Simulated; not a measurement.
# Cu2Ta2Se2O2, PBE: a self-consistent calculation at fixed positions

Program: an electronic-structure code (development build), plane waves with its own PAW datasets. The cell is a known structure type with other elements put in, at an estimated volume. It was generated, and needn't be a real material.

## Input

Lengths are in Å, energies in eV and positions fractional. Keys for the starting density, mixing and convergence are left out.

```yaml
crystal:
  lattice:
    - [3.78763, 0.0, 0.0]
    - [0.0, 3.78763, 0.0]
    - [0.0, 0.0, 8.192941]
  atoms:
    - { symbol: Cu, position: [0.25, 0.75, 0.5] }
    - { symbol: Cu, position: [0.75, 0.25, 0.5] }
    - { symbol: Ta, position: [0.25, 0.25, 0.1398] }
    - { symbol: Ta, position: [0.75, 0.75, 0.8602] }
    - { symbol: Se, position: [0.25, 0.25, 0.6698] }
    - { symbol: Se, position: [0.75, 0.75, 0.3302] }
    - { symbol: O, position: [0.25, 0.75, 0.0] }
    - { symbol: O, position: [0.75, 0.25, 0.0] }
kpoints:
  mp_grid: { grid: [5, 5, 3], shift: [0.0, 0.0, 0.0] }
magnetization:
  spin_polarized: false
scf:
  occupations: { method: fermi_dirac }
  lower_state_search: "off"
hamiltonian:
  pseudopotentials: { kind: paw }
  xc: pbe
basis:
  ecutwfc: 420
```

## Result

- Free energy: -45186.7340 eV per cell, -5648.3417 eV per atom (its zero depends on the PAW datasets)
- Energy extrapolated to zero smearing: -45186.6214 eV per cell
- Valence electrons: 108
- k-points at the start of the run: 12
- Spin: not polarised

Electrons near each atom are the smooth valence density's integral over a sphere (radii in Å: Cu 1.40, Ta 1.40, Se 1.40, O 0.95). The spheres may overlap, only waves up to 11 Å⁻¹ are summed, and the values aren't ionic charges.

| Atom | Electrons |
|---|---|
| Cu 1 | 19.01 |
| Cu 2 | 19.01 |
| Ta 3 | 10.92 |
| Ta 4 | 10.92 |
| Se 5 | 15.33 |
| Se 6 | 15.33 |
| O 7 | 5.72 |
| O 8 | 5.72 |

Long-wave Fourier components of the smooth valence density, as its integral over the cell times exp(-iG·r), in electrons:

| h k l | d, Å | Re | Im |
|---|---|---|---|
| 0 0 1 | 8.193 | -24.6 | 0.00 |
| 0 0 2 | 4.096 | 25.9 | 0.00 |
| 0 1 1 | 3.438 | 9.11 | 0.00 |
| 0 1 -1 | 3.438 | -9.11 | 0.00 |
| 1 0 1 | 3.438 | 9.11 | 0.00 |
| 1 0 -1 | 3.438 | -9.11 | 0.00 |
| 0 1 2 | 2.781 | -28.9 | 0.00 |
| 0 1 -2 | 2.781 | 28.9 | 0.00 |
| 1 0 2 | 2.781 | -28.9 | 0.00 |
| 1 0 -2 | 2.781 | 28.9 | 0.00 |
| 0 0 3 | 2.731 | -9.05 | 0.00 |
| 1 1 0 | 2.678 | 4.18 | 0.00 |
| 1 -1 0 | 2.678 | -4.18 | 0.00 |
| 1 1 1 | 2.546 | -16.4 | 0.00 |

This state isn't known to be the ground state.
